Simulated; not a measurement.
# Pb2F2Cl2, PBE: a self-consistent calculation at fixed positions

Program: an electronic-structure code (development build), plane waves with its own PAW datasets. The cell matches entry 1536802 of the Crystallography Open Database, at 1.003 times its volume per atom.

## Input

Lengths are in Å, energies in eV and positions fractional. Keys for the starting density, mixing and convergence are left out.

```yaml
crystal:
  lattice:
    - [4.11001, 0.0, 0.0]
    - [0.0, 4.11001, 0.0]
    - [0.0, 0.0, 7.233104]
  atoms:
    - { symbol: Pb, position: [0.25, 0.25, 0.2055] }
    - { symbol: Pb, position: [0.75, 0.75, 0.7945] }
    - { symbol: F, position: [0.75, 0.25, 0.0] }
    - { symbol: F, position: [0.25, 0.75, 0.0] }
    - { symbol: Cl, position: [0.25, 0.25, 0.6485] }
    - { symbol: Cl, position: [0.75, 0.75, 0.3515] }
kpoints:
  mp_grid: { grid: [5, 5, 3], shift: [0.5, 0.5, 0.5] }
magnetization:
  spin_polarized: false
scf:
  occupations: { method: fermi_dirac }
  lower_state_search: "off"
hamiltonian:
  pseudopotentials: { kind: paw }
  xc: pbe
basis:
  ecutwfc: 420
```

## Result

- Free energy: -27593.7266 eV per cell, -4598.9544 eV per atom (its zero depends on the PAW datasets)
- Energy extrapolated to zero smearing: -27593.7266 eV per cell
- Valence electrons: 56
- k-points at the start of the run: 12
- Spin: not polarised

Electrons near each atom are the smooth valence density's integral over a sphere (radii in Å: Pb 1.40, F 0.96, Cl 1.28). The spheres may overlap, only waves up to 11 Å⁻¹ are summed, and the values aren't ionic charges.

| Atom | Electrons |
|---|---|
| Pb 1 | 11.73 |
| Pb 2 | 11.73 |
| F 3 | 6.68 |
| F 4 | 6.68 |
| Cl 5 | 6.20 |
| Cl 6 | 6.20 |

Long-wave Fourier components of the smooth valence density, as its integral over the cell times exp(-iG·r), in electrons:

| h k l | d, Å | Re | Im |
|---|---|---|---|
| 0 0 1 | 7.233 | 12.7 | 0.00 |
| 0 0 2 | 3.617 | -5.49 | 0.00 |
| 0 1 1 | 3.573 | -9.63 | 0.00 |
| 0 1 -1 | 3.573 | 9.63 | 0.00 |
| 1 0 1 | 3.573 | -9.63 | 0.00 |
| 1 0 -1 | 3.573 | 9.63 | 0.00 |
| 1 1 0 | 2.906 | -10.3 | 0.00 |
| 1 -1 0 | 2.906 | 10.3 | 0.00 |
| 0 1 2 | 2.715 | -12.8 | 0.00 |
| 0 1 -2 | 2.715 | 12.8 | 0.00 |
| 1 0 2 | 2.715 | -12.8 | 0.00 |
| 1 0 -2 | 2.715 | 12.8 | 0.00 |
| 1 1 1 | 2.697 | 10.2 | 0.00 |
| 1 1 -1 | 2.697 | 10.2 | 0.00 |

This state isn't known to be the ground state.
